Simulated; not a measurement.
# Al3N4, r2SCAN: a self-consistent calculation at fixed positions

Program: an electronic-structure code (development build), plane waves with its own PAW datasets. The cell is a crystal's, with a point defect. It was generated, and needn't be a real material.

## Input

Lengths are in Å, energies in eV and positions fractional. Keys for the starting density, mixing and convergence are left out.

```yaml
crystal:
  lattice:
    - [4.702832, 2.734275, 0.053812]
    - [-1.562113, 2.724752, -0.076448]
    - [0.104949, -0.081651, 5.00762]
  atoms:
    - { symbol: Al, position: [0.192842, 0.506939, 0.03067] }
    - { symbol: Al, position: [0.640743, 0.030286, 0.02366] }
    - { symbol: Al, position: [0.821321, 0.474152, 0.497713] }
    - { symbol: "N", position: [0.187897, 0.517909, 0.403695] }
    - { symbol: "N", position: [0.622063, 0.993647, 0.420232] }
    - { symbol: "N", position: [0.363503, 0.990844, 0.895966] }
    - { symbol: "N", position: [0.875411, 0.531567, 0.877728] }
kpoints:
  mp_grid: { grid: [4, 6, 4], shift: [0.0, 0.0, 0.5] }
magnetization:
  spin_polarized: false
scf:
  occupations: { method: fermi_dirac }
  lower_state_search: "off"
hamiltonian:
  pseudopotentials: { kind: paw }
  xc: r2scan
basis:
  ecutwfc: 500
```

## Result

- Free energy: -3160.4374 eV per cell, -451.4911 eV per atom (its zero depends on the PAW datasets)
- Energy extrapolated to zero smearing: -3160.3603 eV per cell
- Valence electrons: 29
- k-points at the start of the run: 48
- Spin: not polarised

Electrons near each atom are the smooth valence density's integral over a sphere (radii in Å: Al 1.40, N 1.02). The spheres may overlap, only waves up to 11 Å⁻¹ are summed, and the values aren't ionic charges.

| Atom | Electrons |
|---|---|
| Al 1 | 3.23 |
| Al 2 | 3.29 |
| Al 3 | 2.90 |
| N 4 | 4.54 |
| N 5 | 4.78 |
| N 6 | 4.99 |
| N 7 | 4.94 |

Long-wave Fourier components of the smooth valence density, as its integral over the cell times exp(-iG·r), in electrons:

| h k l | d, Å | Re | Im |
|---|---|---|---|
| 1 0 0 | 5.439 | -1.07 | -0.01 |
| 0 0 1 | 5.002 | 0.76 | 0.72 |
| 1 0 1 | 3.719 | -0.25 | 0.19 |
| 1 0 -1 | 3.646 | 1.53 | -1.73 |
| 0 1 0 | 3.138 | -0.47 | 1.31 |
| 1 1 0 | 2.726 | -8.23 | 1.05 |
| 2 0 0 | 2.720 | -2.95 | 0.84 |
| 0 1 -1 | 2.719 | 0.66 | 0.24 |
| 1 -1 0 | 2.710 | -8.18 | 0.26 |
| 0 1 1 | 2.601 | 0.06 | 0.24 |
| 0 0 2 | 2.501 | 3.84 | 10.7 |
| 1 -1 1 | 2.437 | 5.19 | -7.32 |
| 1 1 -1 | 2.427 | -5.69 | -5.20 |
| 2 0 1 | 2.410 | -4.82 | 8.79 |

This state isn't known to be the ground state.
